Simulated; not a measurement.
# ScIO6H3, PBE: a self-consistent calculation at fixed positions

Program: an electronic-structure code (development build), plane waves with its own PAW datasets. The cell is a known structure type with other elements put in, then strained and with its atoms displaced. It was generated, and needn't be a real material.

## Input

Lengths are in Å, energies in eV and positions fractional. Keys for the starting density, mixing and convergence are left out.

```yaml
crystal:
  lattice:
    - [4.839805, -0.000503, 0.001197]
    - [2.354886, 4.799546, 0.001515]
    - [1.32429, 1.980065, 5.120238]
  atoms:
    - { symbol: Sc, position: [0.011794, 0.99615, 0.990757] }
    - { symbol: I, position: [0.523038, 0.516569, 0.496474] }
    - { symbol: O, position: [0.78249, 0.420527, 0.742891] }
    - { symbol: O, position: [0.548627, 0.899247, 0.308728] }
    - { symbol: O, position: [0.495497, 0.13514, 0.667704] }
    - { symbol: H, position: [0.705782, 0.107002, 0.703308] }
    - { symbol: O, position: [0.269398, 0.581116, 0.242576] }
    - { symbol: O, position: [0.860676, 0.329564, 0.276071] }
    - { symbol: H, position: [0.922656, 0.271903, 0.471578] }
    - { symbol: O, position: [0.164268, 0.665162, 0.710568] }
    - { symbol: H, position: [0.201897, 0.568258, 0.882686] }
kpoints:
  mp_grid: { grid: [4, 4, 4], shift: [0.0, 0.5, 0.0] }
magnetization:
  spin_polarized: false
scf:
  occupations: { method: gaussian, width: 0.1628 }
  lower_state_search: "off"
hamiltonian:
  pseudopotentials: { kind: paw }
  xc: pbe
basis:
  ecutwfc: 420
```

## Result

- Free energy: -13091.9047 eV per cell, -1190.1732 eV per atom (its zero depends on the PAW datasets)
- Energy extrapolated to zero smearing: -13091.8782 eV per cell
- Valence electrons: 67
- k-points at the start of the run: 32
- Spin: not polarised

Electrons near each atom are the smooth valence density's integral over a sphere (radii in Å: Sc 1.40, I 1.40, O 0.95, H 0.66). The spheres may overlap, only waves up to 11 Å⁻¹ are summed, and the values aren't ionic charges.

| Atom | Electrons |
|---|---|
| Sc 1 | 9.48 |
| I 2 | 16.54 |
| O 3 | 5.77 |
| O 4 | 5.62 |
| O 5 | 5.85 |
| H 6 | 1.02 |
| O 7 | 5.71 |
| O 8 | 5.75 |
| H 9 | 0.88 |
| O 10 | 5.96 |
| H 11 | 1.22 |

Long-wave Fourier components of the smooth valence density, as its integral over the cell times exp(-iG·r), in electrons:

| h k l | d, Å | Re | Im |
|---|---|---|---|
| 0 0 1 | 5.120 | -12.3 | 0.62 |
| 0 1 0 | 4.476 | -11.5 | -0.11 |
| 1 0 0 | 4.337 | -7.71 | 2.51 |
| 0 1 1 | 4.205 | 19.8 | 0.32 |
| 1 1 0 | 3.980 | 20.0 | -1.57 |
| 1 1 1 | 3.946 | -7.40 | 3.22 |
| 1 0 1 | 3.415 | 19.4 | -1.87 |
| 1 0 -1 | 3.212 | 19.7 | -4.84 |
| 0 1 -1 | 2.892 | 11.0 | 0.82 |
| 1 1 -1 | 2.688 | 3.83 | 0.75 |
| 0 1 2 | 2.677 | 2.06 | 1.47 |
| 1 1 2 | 2.657 | 18.2 | -2.72 |
| 1 2 1 | 2.649 | 5.90 | -0.25 |
| 1 -1 0 | 2.644 | -4.06 | 1.61 |

This state isn't known to be the ground state.
